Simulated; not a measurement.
# ZrC, PBE: a self-consistent calculation at fixed positions

Program: an electronic-structure code (development build), plane waves with its own PAW datasets. The system is an isolated atom, molecule or cluster in a periodic box.

## Input

Lengths are in Å, energies in eV and positions fractional. Keys for the starting density, mixing and convergence are left out.

```yaml
crystal:
  lattice:
    - [9.13396, 0.0, 0.0]
    - [0.0, 9.95074, 0.0]
    - [0.0, 0.0, 8.94593]
  atoms:
    - { symbol: Zr, position: [0.624613, 0.131413, 0.262208] }
    - { symbol: C, position: [0.893612, 0.964849, 0.304119] }
kpoints:
  mp_grid: { grid: [1, 1, 1], shift: [0.0, 0.0, 0.0] }
magnetization:
  spin_polarized: false
scf:
  occupations: { method: fermi_dirac }
  lower_state_search: "off"
hamiltonian:
  pseudopotentials: { kind: paw }
  xc: pbe
basis:
  ecutwfc: 420
```

## Result

- Free energy: -4421.7012 eV per cell, -2210.8506 eV per atom (its zero depends on the PAW datasets)
- Energy extrapolated to zero smearing: -4421.4222 eV per cell
- Valence electrons: 16
- k-points at the start of the run: 1
- Spin: not polarised

Electrons near each atom are the smooth valence density's integral over a sphere (radii in Å: Zr 1.40, C 1.06). The spheres may overlap, only waves up to 11 Å⁻¹ are summed, and the values aren't ionic charges.

| Atom | Electrons |
|---|---|
| Zr 1 | 9.66 |
| C 2 | 2.94 |

Long-wave Fourier components of the smooth valence density, as its integral over the cell times exp(-iG·r), in electrons:

| h k l | d, Å | Re | Im |
|---|---|---|---|
| 0 1 0 | 9.951 | 11.2 | -7.04 |
| 1 0 0 | 9.134 | -4.39 | 10.0 |
| 0 0 1 | 8.946 | -2.13 | -14.3 |
| 1 1 0 | 6.729 | 2.73 | 12.7 |
| 1 -1 0 | 6.729 | -6.52 | 1.30 |
| 0 1 1 | 6.653 | -8.13 | -9.76 |
| 0 1 -1 | 6.653 | 4.70 | 10.3 |
| 1 0 1 | 6.391 | 8.56 | 2.83 |
| 1 0 -1 | 6.391 | -9.40 | -5.40 |
| 1 1 1 | 5.378 | 10.8 | -3.97 |
| 1 1 -1 | 5.378 | -12.3 | 0.81 |
| 1 -1 1 | 5.378 | 0.80 | 5.64 |
| 1 -1 -1 | 5.378 | -1.43 | -6.59 |
| 0 2 0 | 4.975 | 2.31 | -7.32 |

This state isn't known to be the ground state.
